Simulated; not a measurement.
# Cl3Y2Si2, PBE: a self-consistent calculation at fixed positions

Program: an electronic-structure code (development build), plane waves with its own PAW datasets. The cell is a known structure type with other elements put in, then strained and with its atoms displaced. It was generated, and needn't be a real material.

## Input

Lengths are in Å, energies in eV and positions fractional. Keys for the starting density, mixing and convergence are left out.

```yaml
crystal:
  lattice:
    - [0.095042, 4.441418, -0.154495]
    - [5.225815, -2.101419, 0.189994]
    - [1.127487, 0.277046, -6.863292]
  atoms:
    - { symbol: Cl, position: [0.329514, 0.631835, 0.830737] }
    - { symbol: Cl, position: [0.753728, 0.439925, 0.158616] }
    - { symbol: "Y", position: [0.549233, 0.20789, 0.686773] }
    - { symbol: "Y", position: [0.41659, 0.763976, 0.305361] }
    - { symbol: Si, position: [0.139258, 0.188131, 0.408575] }
    - { symbol: Si, position: [0.865524, 0.845111, 0.610071] }
    - { symbol: Cl, position: [0.028488, 0.016714, 0.023734] }
kpoints:
  mp_grid: { grid: [4, 4, 3], shift: [0.0, 0.5, 0.5] }
magnetization:
  spin_polarized: false
scf:
  occupations: { method: fermi_dirac }
  lower_state_search: "off"
hamiltonian:
  pseudopotentials: { kind: paw }
  xc: pbe
basis:
  ecutwfc: 420
```

## Result

- Free energy: -12212.8962 eV per cell, -1744.6995 eV per atom (its zero depends on the PAW datasets)
- Energy extrapolated to zero smearing: -12212.8358 eV per cell
- Valence electrons: 51
- k-points at the start of the run: 24
- Spin: not polarised

Electrons near each atom are the smooth valence density's integral over a sphere (radii in Å: Cl 1.28, Y 1.40, Si 1.40). The spheres may overlap, only waves up to 11 Å⁻¹ are summed, and the values aren't ionic charges.

| Atom | Electrons |
|---|---|
| Cl 1 | 6.19 |
| Cl 2 | 6.18 |
| Y 3 | 8.77 |
| Y 4 | 8.68 |
| Si 5 | 3.38 |
| Si 6 | 3.39 |
| Cl 7 | 6.21 |

Long-wave Fourier components of the smooth valence density, as its integral over the cell times exp(-iG·r), in electrons:

| h k l | d, Å | Re | Im |
|---|---|---|---|
| 0 0 1 | 6.873 | 0.55 | -0.59 |
| 0 1 0 | 5.220 | 1.88 | 1.44 |
| 0 1 1 | 4.466 | 4.10 | 2.68 |
| 1 0 0 | 4.126 | -7.27 | -1.69 |
| 1 -1 0 | 4.030 | -2.23 | -0.10 |
| 0 1 -1 | 3.904 | -7.42 | -0.85 |
| 1 0 1 | 3.745 | 6.74 | -2.69 |
| 1 -1 1 | 3.495 | 5.52 | -0.46 |
| 1 -1 -1 | 3.459 | -0.25 | -0.44 |
| 0 0 2 | 3.436 | -7.38 | -2.09 |
| 1 0 -1 | 3.361 | 4.63 | 2.78 |
| 0 1 2 | 3.073 | -3.77 | -2.97 |
| 1 0 2 | 2.815 | 19.6 | -1.51 |
| 1 1 0 | 2.781 | 8.76 | -2.53 |

This state isn't known to be the ground state.
